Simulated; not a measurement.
# O2, a composed functional: a self-consistent calculation at fixed positions

Program: an electronic-structure code (development build), plane waves with its own PAW datasets. The system is an isolated atom, molecule or cluster in a periodic box.

## Input

Lengths are in Å, energies in eV and positions fractional. Keys for the starting density, mixing and convergence are left out.

```yaml
crystal:
  lattice:
    - [11.626895, 0.0, 0.0]
    - [0.0, 9.68325, 0.0]
    - [0.0, 0.0, 10.9278]
  atoms:
    - { symbol: O, position: [0.886841, 0.122169, 0.417632] }
    - { symbol: O, position: [0.952589, 0.232754, 0.468278] }
kpoints:
  mp_grid: { grid: [1, 1, 1], shift: [0.0, 0.0, 0.0] }
magnetization:
  spin_polarized: false
scf:
  occupations: { method: fermi_dirac }
  lower_state_search: "off"
hamiltonian:
  pseudopotentials: { kind: paw }
  xc: { exchange: { rpbe: 0.45, b88: 0.55 }, correlation: pbe }
basis:
  ecutwfc: 420
```

## Result

- Free energy: -1131.3160 eV per cell, -565.6580 eV per atom (its zero depends on the PAW datasets)
- Energy extrapolated to zero smearing: -1131.1774 eV per cell
- Valence electrons: 12
- k-points at the start of the run: 1
- Spin: not polarised

Electrons near each atom are the smooth valence density's integral over a sphere (radii in Å: O 0.95). The spheres may overlap, only waves up to 11 Å⁻¹ are summed, and the values aren't ionic charges.

| Atom | Electrons |
|---|---|
| O 1 | 5.37 |
| O 2 | 5.37 |

Long-wave Fourier components of the smooth valence density, as its integral over the cell times exp(-iG·r), in electrons:

| h k l | d, Å | Re | Im |
|---|---|---|---|
| 1 0 0 | 11.627 | 10.0 | 5.53 |
| 0 0 1 | 10.928 | -10.8 | -4.04 |
| 0 1 0 | 9.683 | 4.78 | -9.76 |
| 1 0 1 | 7.963 | -6.90 | -8.06 |
| 1 0 -1 | 7.963 | -11.2 | -1.65 |
| 1 1 0 | 7.441 | 7.86 | -5.50 |
| 1 -1 0 | 7.441 | -0.54 | 11.1 |
| 0 1 1 | 7.247 | -7.15 | 6.75 |
| 0 1 -1 | 7.247 | -1.07 | 11.0 |
| 1 1 1 | 6.150 | -8.03 | 2.07 |
| 1 1 -1 | 6.150 | -5.73 | 8.33 |
| 1 -1 1 | 6.150 | 4.33 | -10.1 |
| 1 -1 -1 | 6.150 | -3.19 | -9.97 |
| 2 0 0 | 5.813 | 5.29 | 8.40 |

This state isn't known to be the ground state.
